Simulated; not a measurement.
# RbB3V, PBE +U with spin-orbit coupling: a self-consistent calculation at fixed positions

Program: an electronic-structure code (development build), plane waves with its own PAW datasets. The cell is a known structure type with other elements put in, then strained and with its atoms displaced. It was generated, and needn't be a real material.

## Input

Lengths are in Å, energies in eV and positions fractional. Keys for the starting density, mixing and convergence are left out.

```yaml
crystal:
  lattice:
    - [3.880073, 0.009463, -0.029838]
    - [0.009463, 3.97505, 0.003495]
    - [-0.029838, 0.003495, 3.913737]
  atoms:
    - { symbol: Rb, position: [0.002587, 0.003713, 0.001516] }
    - { symbol: B, position: [0.498592, 0.493228, 0.98431] }
    - { symbol: B, position: [0.013622, 0.501447, 0.499513] }
    - { symbol: B, position: [0.499421, 0.99802, 0.510097] }
    - { symbol: V, position: [0.49046, 0.502795, 0.500674], spin: 2, spin_axis: [-0.00762, 0.00089, 0.99997] }
kpoints:
  mp_grid: { grid: [5, 5, 5], shift: [0.0, 0.5, 0.5] }
magnetization:
  noncollinear: true
  spin_orbit: true
scf:
  occupations: { method: fermi_dirac }
hamiltonian:
  pseudopotentials: { kind: paw_fr }
  xc: pbe
  hubbard:
    sites: [{ species: V, l: d, u_eff: 1.08 }]
    projectors: all-electron-ortho-atomic
basis:
  ecutwfc: 420
```

## Result

- Free energy: -6638.3036 eV per cell, -1327.6607 eV per atom (its zero depends on the PAW datasets)
- Energy extrapolated to zero smearing: -6638.2447 eV per cell
- Valence electrons: 31
- k-points at the start of the run: 125
- Spin: spinor wavefunctions, with every site's spin moment under 0.01 μB

Electrons near each atom are the smooth valence density's integral over a sphere (radii in Å: Rb 1.40, B 1.15, V 1.40). The spheres may overlap, only waves up to 11 Å⁻¹ are summed, and the values aren't ionic charges.

| Atom | Electrons |
|---|---|
| Rb 1 | 7.80 |
| B 2 | 2.79 |
| B 3 | 2.83 |
| B 4 | 2.72 |
| V 5 | 13.73 |

Eigenvalues of the Hubbard occupation matrices (spin and orbital together):

- V 5 3d: 0.31 0.31 0.32 0.32 0.33 0.33 0.57 0.57 0.58 0.58

Long-wave Fourier components of the smooth valence density, as its integral over the cell times exp(-iG·r), in electrons:

| h k l | d, Å | Re | Im |
|---|---|---|---|
| 0 1 0 | 3.975 | -6.26 | 0.00 |
| 0 0 1 | 3.913 | -6.22 | 0.32 |
| 1 0 0 | 3.880 | -6.18 | -0.89 |
| 0 1 1 | 2.791 | 10.6 | -0.44 |
| 0 1 -1 | 2.786 | 10.6 | -0.17 |
| 1 1 0 | 2.783 | 10.6 | 0.37 |
| 1 0 -1 | 2.776 | 10.5 | 0.83 |
| 1 -1 0 | 2.770 | 10.5 | 0.72 |
| 1 0 1 | 2.734 | 10.4 | 0.24 |
| 1 1 -1 | 2.279 | -1.79 | -0.46 |
| 1 -1 -1 | 2.274 | -1.79 | -0.64 |
| 1 1 1 | 2.258 | -1.86 | -0.36 |
| 1 -1 1 | 2.248 | -1.87 | -0.54 |
| 0 2 0 | 1.988 | 8.74 | -0.23 |

This state isn't known to be the ground state.
